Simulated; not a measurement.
# La2Fe2Si4, a composed functional: a self-consistent calculation at fixed positions

Program: an electronic-structure code (development build), plane waves with its own PAW datasets. The cell is a known structure type with other elements put in, at an estimated volume. It was generated, and needn't be a real material.

## Input

Lengths are in Å, energies in eV and positions fractional. Keys for the starting density, mixing and convergence are left out.

```yaml
crystal:
  lattice:
    - [4.087829, 0.0, 0.0]
    - [2.043914, -8.48084, 0.0]
    - [0.0, 0.0, -4.011533]
  atoms:
    - { symbol: La, position: [0.1043, 0.7914, 0.75] }
    - { symbol: La, position: [0.8957, 0.2086, 0.25] }
    - { symbol: Fe, position: [0.7502, 0.4996, 0.75] }
    - { symbol: Fe, position: [0.2498, 0.5004, 0.25] }
    - { symbol: Si, position: [0.464, 0.072, 0.75] }
    - { symbol: Si, position: [0.536, 0.928, 0.25] }
    - { symbol: Si, position: [0.319, 0.362, 0.75] }
    - { symbol: Si, position: [0.681, 0.638, 0.25] }
kpoints:
  mp_grid: { grid: [3, 1, 3], shift: [0, 0, 0] }
magnetization:
  spin_polarized: false
scf:
  occupations: { method: fermi_dirac }
hamiltonian:
  pseudopotentials: { kind: paw }
  xc: { preset: r2scan0, exx: 0.258 }
basis:
  ecutwfc: 500
```

## Result

The hybrid ran on the mesh above. Its free energy and density were then corrected to a 5×2×5 mesh, by adding the change that an r2SCAN run showed between the two meshes.

- Free energy: -24053.1008 eV per cell, -3006.6376 eV per atom (its zero depends on the PAW datasets)
- Valence electrons: 70
- k-points at the start of the run: 4
- Spin: not polarised

Electrons near each atom are the smooth valence density's integral over a sphere (radii in Å: La 1.40, Fe 1.40, Si 1.40). The spheres may overlap, only waves up to 11 Å⁻¹ are summed, and the values aren't ionic charges.

| Atom | Electrons |
|---|---|
| La 1 | 8.28 |
| La 2 | 8.28 |
| Fe 3 | 16.08 |
| Fe 4 | 16.08 |
| Si 5 | 3.65 |
| Si 6 | 3.65 |
| Si 7 | 3.77 |
| Si 8 | 3.77 |

Long-wave Fourier components of the smooth valence density, as its integral over the cell times exp(-iG·r), in electrons:

| h k l | d, Å | Re | Im |
|---|---|---|---|
| 0 1 0 | 8.481 | -24.1 | 0.00 |
| 0 2 0 | 4.240 | 18.0 | 0.00 |
| 1 1 0 | 3.974 | 4.06 | 0.00 |
| 1 0 0 | 3.974 | 4.09 | 0.00 |
| 0 1 1 | 3.626 | -6.11 | 0.00 |
| 0 1 -1 | 3.626 | 6.11 | 0.00 |
| 1 2 0 | 3.313 | -3.11 | 0.00 |
| 1 -1 0 | 3.313 | -3.10 | 0.00 |
| 0 2 1 | 2.914 | -4.09 | 0.00 |
| 0 2 -1 | 2.914 | 4.09 | 0.00 |
| 0 3 0 | 2.827 | -25.1 | 0.00 |
| 1 1 1 | 2.823 | 15.9 | 0.00 |
| 1 1 -1 | 2.823 | -15.9 | 0.00 |
| 1 0 1 | 2.823 | -15.9 | 0.00 |

This state isn't known to be the ground state.
